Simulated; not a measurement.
# Sc2Al2O2Ge2, PBE: a self-consistent calculation at fixed positions

Program: an electronic-structure code (development build), plane waves with its own PAW datasets. The cell is a known structure type with other elements put in, at an estimated volume. It was generated, and needn't be a real material.

## Input

Lengths are in Å, energies in eV and positions fractional. Keys for the starting density, mixing and convergence are left out.

```yaml
crystal:
  lattice:
    - [1.744826, 3.022121, 0.0]
    - [-1.744826, 3.022121, 0.0]
    - [0.0, -2.014748, 10.74618]
  atoms:
    - { symbol: Sc, position: [0.0, 0.0, 0.0] }
    - { symbol: Sc, position: [0.5, 0.5, 0.5] }
    - { symbol: Al, position: [0.73919, 0.73919, 0.21757] }
    - { symbol: Al, position: [0.26081, 0.26081, 0.78243] }
    - { symbol: O, position: [0.19972, 0.19972, 0.59916] }
    - { symbol: O, position: [0.80028, 0.80028, 0.40084] }
    - { symbol: Ge, position: [0.61816, 0.61816, 0.85448] }
    - { symbol: Ge, position: [0.38184, 0.38184, 0.14552] }
kpoints:
  mp_grid: { grid: [6, 6, 2], shift: [0.5, 0.5, 0.5] }
magnetization:
  spin_polarized: false
scf:
  occupations: { method: methfessel_paxton, width: 0.0173 }
  lower_state_search: "off"
hamiltonian:
  pseudopotentials: { kind: paw }
  xc: pbe
basis:
  ecutwfc: 420
```

## Result

- Free energy: -15074.2533 eV per cell, -1884.2817 eV per atom (its zero depends on the PAW datasets)
- Energy extrapolated to zero smearing: -15074.2533 eV per cell
- Valence electrons: 68
- k-points at the start of the run: 21
- Spin: not polarised

Electrons near each atom are the smooth valence density's integral over a sphere (radii in Å: Sc 1.40, Al 1.40, O 0.95, Ge 1.40). The spheres may overlap, only waves up to 11 Å⁻¹ are summed, and the values aren't ionic charges.

| Atom | Electrons |
|---|---|
| Sc 1 | 10.15 |
| Sc 2 | 9.47 |
| Al 3 | 3.13 |
| Al 4 | 3.13 |
| O 5 | 5.67 |
| O 6 | 5.67 |
| Ge 7 | 13.96 |
| Ge 8 | 13.96 |

Long-wave Fourier components of the smooth valence density, as its integral over the cell times exp(-iG·r), in electrons:

| h k l | d, Å | Re | Im |
|---|---|---|---|
| 0 0 1 | 10.746 | 8.16 | 0.00 |
| 0 0 2 | 5.373 | 11.7 | 0.00 |
| 0 0 3 | 3.582 | -18.0 | 0.00 |
| 0 1 0 | 3.009 | -11.6 | 0.00 |
| 1 0 0 | 3.009 | -11.6 | 0.00 |
| 1 1 -1 | 3.009 | -11.6 | 0.00 |
| 0 1 -1 | 2.970 | 5.97 | 0.00 |
| 1 0 -1 | 2.970 | 5.97 | 0.00 |
| 1 1 0 | 2.970 | 5.96 | 0.00 |
| 0 1 1 | 2.830 | -3.36 | 0.00 |
| 1 0 1 | 2.830 | -3.36 | 0.00 |
| 1 1 -2 | 2.830 | -3.34 | 0.00 |
| 0 1 -2 | 2.736 | 23.9 | 0.00 |
| 1 0 -2 | 2.736 | 23.9 | 0.00 |

This state isn't known to be the ground state.
